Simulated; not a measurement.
# Cl2Co2Sr2, PBE: a self-consistent calculation at fixed positions

Program: an electronic-structure code (development build), plane waves with its own PAW datasets. The cell is a known structure type with other elements put in, at an estimated volume. It was generated, and needn't be a real material.

## Input

Lengths are in Å, energies in eV and positions fractional. Keys for the starting density, mixing and convergence are left out.

```yaml
crystal:
  lattice:
    - [4.025087, 0.0, 0.0]
    - [0.0, 4.025087, 0.0]
    - [0.0, 0.0, 7.159084]
  atoms:
    - { symbol: Cl, position: [0.25, 0.25, 0.6495] }
    - { symbol: Cl, position: [0.75, 0.75, 0.3505] }
    - { symbol: Co, position: [0.75, 0.25, 0.0] }
    - { symbol: Co, position: [0.25, 0.75, 0.0] }
    - { symbol: Sr, position: [0.25, 0.25, 0.1949] }
    - { symbol: Sr, position: [0.75, 0.75, 0.8051] }
kpoints:
  mp_grid: { grid: [5, 5, 3], shift: [0.0, 0.0, 0.5] }
magnetization:
  spin_polarized: false
scf:
  occupations: { method: fermi_dirac }
  lower_state_search: "off"
hamiltonian:
  pseudopotentials: { kind: paw }
  xc: pbe
basis:
  ecutwfc: 420
```

## Result

- Free energy: -19497.9261 eV per cell, -3249.6543 eV per atom (its zero depends on the PAW datasets)
- Energy extrapolated to zero smearing: -19497.7757 eV per cell
- Valence electrons: 68
- k-points at the start of the run: 12
- Spin: not polarised

Electrons near each atom are the smooth valence density's integral over a sphere (radii in Å: Cl 1.28, Co 1.39, Sr 1.40). The spheres may overlap, only waves up to 11 Å⁻¹ are summed, and the values aren't ionic charges.

| Atom | Electrons |
|---|---|
| Cl 1 | 6.21 |
| Cl 2 | 6.21 |
| Co 3 | 16.79 |
| Co 4 | 16.79 |
| Sr 5 | 8.53 |
| Sr 6 | 8.53 |

Long-wave Fourier components of the smooth valence density, as its integral over the cell times exp(-iG·r), in electrons:

| h k l | d, Å | Re | Im |
|---|---|---|---|
| 0 0 1 | 7.159 | 30.5 | 0.00 |
| 0 0 2 | 3.579 | 16.3 | 0.00 |
| 0 1 1 | 3.509 | -3.45 | 0.00 |
| 0 1 -1 | 3.509 | 3.45 | 0.00 |
| 1 0 1 | 3.509 | -3.45 | 0.00 |
| 1 0 -1 | 3.509 | 3.45 | 0.00 |
| 1 1 0 | 2.846 | 9.43 | 0.00 |
| 1 -1 0 | 2.846 | -9.43 | 0.00 |
| 0 1 2 | 2.675 | -10.7 | 0.00 |
| 0 1 -2 | 2.675 | 10.7 | 0.00 |
| 1 0 2 | 2.675 | -10.7 | 0.00 |
| 1 0 -2 | 2.675 | 10.7 | 0.00 |
| 1 1 1 | 2.645 | 24.4 | 0.00 |
| 1 1 -1 | 2.645 | 24.4 | 0.00 |

This state isn't known to be the ground state.
